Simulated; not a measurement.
# GeCr8O6, PBE: a self-consistent calculation at fixed positions

Program: an electronic-structure code (development build), plane waves with its own PAW datasets. The cell is a known structure type with other elements put in, at an estimated volume. It was generated, and needn't be a real material.

## Input

Lengths are in Å, energies in eV and positions fractional. Keys for the starting density, mixing and convergence are left out.

```yaml
crystal:
  lattice:
    - [2.676935, 4.636584, 0.0]
    - [-2.676935, 4.636584, 0.0]
    - [0.0, -3.091056, 4.986428]
  atoms:
    - { symbol: Ge, position: [0.0, 0.0, 0.0] }
    - { symbol: Cr, position: [0.44, 0.11, 0.33] }
    - { symbol: Cr, position: [0.78, 0.44, 0.33] }
    - { symbol: Cr, position: [0.11, 0.78, 0.33] }
    - { symbol: Cr, position: [0.56, 0.89, 0.67] }
    - { symbol: Cr, position: [0.22, 0.56, 0.67] }
    - { symbol: Cr, position: [0.89, 0.22, 0.67] }
    - { symbol: Cr, position: [0.33, 0.33, 0.99] }
    - { symbol: Cr, position: [0.67, 0.67, 0.01] }
    - { symbol: O, position: [0.393, 0.773, 0.249] }
    - { symbol: O, position: [0.083, 0.393, 0.249] }
    - { symbol: O, position: [0.773, 0.083, 0.249] }
    - { symbol: O, position: [0.607, 0.227, 0.751] }
    - { symbol: O, position: [0.917, 0.607, 0.751] }
    - { symbol: O, position: [0.227, 0.917, 0.751] }
kpoints:
  mp_grid: { grid: [4, 4, 4], shift: [0.0, 0.0, 0.5] }
magnetization:
  spin_polarized: false
scf:
  occupations: { method: fermi_dirac, width: 0.0751 }
  lower_state_search: "off"
hamiltonian:
  pseudopotentials: { kind: paw }
  xc: pbe
basis:
  ecutwfc: 420
```

## Result

- Free energy: -34699.4975 eV per cell, -2313.2998 eV per atom (its zero depends on the PAW datasets)
- Energy extrapolated to zero smearing: -34699.3285 eV per cell
- Valence electrons: 162
- k-points at the start of the run: 12
- Spin: not polarised

Electrons near each atom are the smooth valence density's integral over a sphere (radii in Å: Ge 1.40, Cr 1.40, O 0.95). The spheres may overlap, only waves up to 11 Å⁻¹ are summed, and the values aren't ionic charges.

| Atom | Electrons |
|---|---|
| Ge 1 | 14.23 |
| Cr 2 | 15.42 |
| Cr 3 | 15.42 |
| Cr 4 | 15.42 |
| Cr 5 | 15.42 |
| Cr 6 | 15.42 |
| Cr 7 | 15.42 |
| Cr 8 | 14.11 |
| Cr 9 | 14.11 |
| O 10 | 6.00 |
| O 11 | 6.00 |
| O 12 | 6.00 |
| O 13 | 6.00 |
| O 14 | 6.00 |
| O 15 | 6.00 |

Long-wave Fourier components of the smooth valence density, as its integral over the cell times exp(-iG·r), in electrons:

| h k l | d, Å | Re | Im |
|---|---|---|---|
| 0 0 1 | 4.986 | 1.51 | 0.00 |
| 0 1 0 | 4.429 | 3.45 | 0.00 |
| 1 0 0 | 4.429 | 3.45 | 0.00 |
| 1 1 -1 | 4.429 | 3.45 | 0.00 |
| 0 1 -1 | 3.941 | 0.74 | 0.00 |
| 1 0 -1 | 3.941 | 0.74 | 0.00 |
| 1 1 0 | 3.941 | 0.74 | 0.00 |
| 0 1 1 | 2.911 | -0.10 | 0.00 |
| 1 0 1 | 2.911 | -0.10 | 0.00 |
| 1 1 -2 | 2.911 | -0.10 | 0.00 |
| 1 2 -1 | 2.677 | -11.5 | 0.00 |
| 1 -1 0 | 2.677 | -11.5 | 0.00 |
| 2 1 -1 | 2.677 | -11.5 | 0.00 |
| 0 1 -2 | 2.514 | -3.42 | 0.00 |

This state isn't known to be the ground state.
